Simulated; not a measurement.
# IrMn3N, a composed functional: a self-consistent calculation at fixed positions

Program: an electronic-structure code (development build), plane waves with its own PAW datasets. The cell matches entry 1009040 of the Crystallography Open Database, at 1.012 times its volume per atom.

## Input

Lengths are in Å, energies in eV and positions fractional. Keys for the starting density, mixing and convergence are left out.

```yaml
crystal:
  lattice:
    - [3.927911, 0.0, 0.0]
    - [0.0, 3.927911, 0.0]
    - [0.0, 0.0, 3.927911]
  atoms:
    - { symbol: Ir, position: [0.0, 0.0, 0.0] }
    - { symbol: Mn, position: [0.0, 0.5, 0.5] }
    - { symbol: Mn, position: [0.5, 0.0, 0.5] }
    - { symbol: Mn, position: [0.5, 0.5, 0.0] }
    - { symbol: "N", position: [0.5, 0.5, 0.5] }
kpoints:
  mp_grid: { grid: [3, 3, 3], shift: [0, 0, 0] }
magnetization:
  spin_polarized: false
scf:
  occupations: { method: methfessel_paxton, width: 0.171 }
hamiltonian:
  pseudopotentials: { kind: paw }
  xc: { exchange: pbe, correlation: pbe, exx: { coeff: 0.296 } }
basis:
  ecutwfc: 420
```

## Result

The hybrid ran on the mesh above. Its free energy and density were then corrected to a 5×5×5 mesh, by adding the change that a PBE run showed between the two meshes.

- Free energy: -24003.7765 eV per cell, -4800.7553 eV per atom (its zero depends on the PAW datasets)
- Valence electrons: 67
- k-points at the start of the run: 4
- Spin: not polarised

Electrons near each atom are the smooth valence density's integral over a sphere (radii in Å: Ir 1.40, Mn 1.40, N 1.02). The spheres may overlap, only waves up to 11 Å⁻¹ are summed, and the values aren't ionic charges.

| Atom | Electrons |
|---|---|
| Ir 1 | 15.84 |
| Mn 2 | 14.93 |
| Mn 3 | 14.93 |
| Mn 4 | 14.93 |
| N 5 | 5.13 |

Long-wave Fourier components of the smooth valence density, as its integral over the cell times exp(-iG·r), in electrons:

| h k l | d, Å | Re | Im |
|---|---|---|---|
| 0 0 1 | 3.928 | -3.41 | 0.00 |
| 0 1 0 | 3.928 | -3.41 | 0.00 |
| 1 0 0 | 3.928 | -3.41 | 0.00 |
| 0 1 1 | 2.777 | 2.27 | 0.00 |
| 0 1 -1 | 2.777 | 2.27 | 0.00 |
| 1 0 1 | 2.777 | 2.27 | 0.00 |
| 1 0 -1 | 2.777 | 2.27 | 0.00 |
| 1 1 0 | 2.777 | 2.27 | 0.00 |
| 1 -1 0 | 2.777 | 2.27 | 0.00 |
| 1 1 1 | 2.268 | 29.5 | 0.00 |
| 1 1 -1 | 2.268 | 29.5 | 0.00 |
| 1 -1 1 | 2.268 | 29.5 | 0.00 |
| 1 -1 -1 | 2.268 | 29.5 | 0.00 |
| 0 0 2 | 1.964 | 29.3 | 0.00 |

This state isn't known to be the ground state.
